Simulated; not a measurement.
# Sb2Zn4, PBE with spin-orbit coupling: a self-consistent calculation at fixed positions

Program: an electronic-structure code (development build), plane waves with its own PAW datasets. The cell is a known structure type with other elements put in, at an estimated volume. It was generated, and needn't be a real material.

## Input

Lengths are in Å, energies in eV and positions fractional. Keys for the starting density, mixing and convergence are left out.

```yaml
crystal:
  lattice:
    - [0.0, 3.952897, 0.0]
    - [3.952897, 0.0, 0.0]
    - [1.976449, 1.976449, -7.727321]
  atoms:
    - { symbol: Sb, position: [0.1377, 0.1377, 0.7246] }
    - { symbol: Sb, position: [0.8623, 0.8623, 0.2754] }
    - { symbol: Zn, position: [0.5, 0.0, 0.0] }
    - { symbol: Zn, position: [0.0, 0.5, 0.0] }
    - { symbol: Zn, position: [0.3203, 0.3203, 0.3594] }
    - { symbol: Zn, position: [0.6797, 0.6797, 0.6406] }
kpoints:
  mp_grid: { grid: [5, 5, 3], shift: [0.5, 0.5, 0.0] }
magnetization:
  noncollinear: true
  spin_orbit: true
scf:
  occupations: { method: methfessel_paxton, width: 0.0122 }
hamiltonian:
  pseudopotentials: { kind: paw_fr }
  xc: pbe
basis:
  ecutwfc: 420
```

## Result

- Free energy: -26249.2530 eV per cell, -4374.8755 eV per atom (its zero depends on the PAW datasets)
- Energy extrapolated to zero smearing: -26249.2530 eV per cell
- Valence electrons: 78
- k-points at the start of the run: 24
- Spin: spinor wavefunctions, with every site's spin moment under 0.01 μB

Electrons near each atom are the smooth valence density's integral over a sphere (radii in Å: Sb 1.40, Zn 1.40). The spheres may overlap, only waves up to 11 Å⁻¹ are summed, and the values aren't ionic charges.

| Atom | Electrons |
|---|---|
| Sb 1 | 13.10 |
| Sb 2 | 13.10 |
| Zn 3 | 11.17 |
| Zn 4 | 11.17 |
| Zn 5 | 11.09 |
| Zn 6 | 11.09 |

Long-wave Fourier components of the smooth valence density, as its integral over the cell times exp(-iG·r), in electrons:

| h k l | d, Å | Re | Im |
|---|---|---|---|
| 0 0 1 | 7.727 | 3.88 | 0.00 |
| 0 0 2 | 3.864 | -4.87 | 0.00 |
| 0 1 0 | 3.830 | 5.62 | 0.00 |
| 0 1 1 | 3.830 | 5.61 | 0.00 |
| 1 0 0 | 3.830 | 5.62 | 0.00 |
| 1 0 1 | 3.830 | 5.61 | 0.00 |
| 0 1 2 | 3.136 | 1.00 | 0.00 |
| 1 0 2 | 3.136 | 1.00 | 0.00 |
| 0 1 -1 | 3.136 | 0.99 | 0.00 |
| 1 0 -1 | 3.136 | 0.99 | 0.00 |
| 1 -1 0 | 2.795 | 16.7 | 0.00 |
| 1 1 1 | 2.795 | 16.6 | 0.00 |
| 1 -1 1 | 2.628 | -27.9 | 0.00 |
| 1 -1 -1 | 2.628 | -27.9 | 0.00 |

This state isn't known to be the ground state.
